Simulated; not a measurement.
# InSiTe3, PBE: a self-consistent calculation at fixed positions

Program: an electronic-structure code (development build), plane waves with its own PAW datasets. The cell matches entry 1540884 of the Crystallography Open Database, at 0.997 times its volume per atom.

## Input

Lengths are in Å, energies in eV and positions fractional. Keys for the starting density, mixing and convergence are left out.

```yaml
crystal:
  lattice:
    - [3.516631, 6.090982, 0.0]
    - [-3.516631, 6.090982, 0.0]
    - [0.0, 0.0, 7.092197]
  atoms:
    - { symbol: In, position: [0.3333, 0.3334, 0.4999] }
    - { symbol: Si, position: [0.0, 0.0, 0.3382] }
    - { symbol: Te, position: [0.0, 0.6601, 0.23403] }
    - { symbol: Te, position: [0.3399, 0.0, 0.23403] }
    - { symbol: Te, position: [0.6601, 0.3399, 0.23403] }
kpoints:
  mp_grid: { grid: [3, 3, 3], shift: [0.0, 0.0, 0.5] }
magnetization:
  spin_polarized: false
scf:
  occupations: { method: fermi_dirac, width: 0.0955 }
  lower_state_search: "off"
hamiltonian:
  pseudopotentials: { kind: paw }
  xc: pbe
basis:
  ecutwfc: 420
```

## Result

- Free energy: -27172.2118 eV per cell, -5434.4424 eV per atom (its zero depends on the PAW datasets)
- Energy extrapolated to zero smearing: -27172.1318 eV per cell
- Valence electrons: 65
- k-points at the start of the run: 14
- Spin: not polarised

Electrons near each atom are the smooth valence density's integral over a sphere (radii in Å: In 1.40, Si 1.40, Te 1.40). The spheres may overlap, only waves up to 11 Å⁻¹ are summed, and the values aren't ionic charges.

| Atom | Electrons |
|---|---|
| In 1 | 11.33 |
| Si 2 | 3.22 |
| Te 3 | 14.05 |
| Te 4 | 14.05 |
| Te 5 | 14.05 |

Long-wave Fourier components of the smooth valence density, as the integral over the cell of the density times exp(-iG·r), in electrons:

| h k l | d, Å | Re | Im |
|---|---|---|---|
| 0 0 1 | 7.092 | -8.82 | -45.4 |
| 0 1 0 | 6.091 | -3.68 | -9.55 |
| 1 0 0 | 6.091 | -3.68 | -9.55 |
| 1 1 0 | 6.091 | -3.68 | 9.55 |
| 0 1 1 | 4.621 | 3.82 | 7.54 |
| 0 1 -1 | 4.621 | 3.81 | 9.65 |
| 1 0 1 | 4.621 | 3.81 | 7.54 |
| 1 0 -1 | 4.621 | 3.80 | 9.65 |
| 1 1 1 | 4.621 | 3.80 | -9.65 |
| 1 1 -1 | 4.621 | 3.81 | -7.54 |
| 0 0 2 | 3.546 | -23.6 | -4.86 |
| 1 -1 0 | 3.517 | -5.86 | -27.6 |
| 1 2 0 | 3.517 | -5.86 | -27.6 |
| 2 1 0 | 3.517 | -5.86 | 27.6 |

This state isn't known to be the ground state.
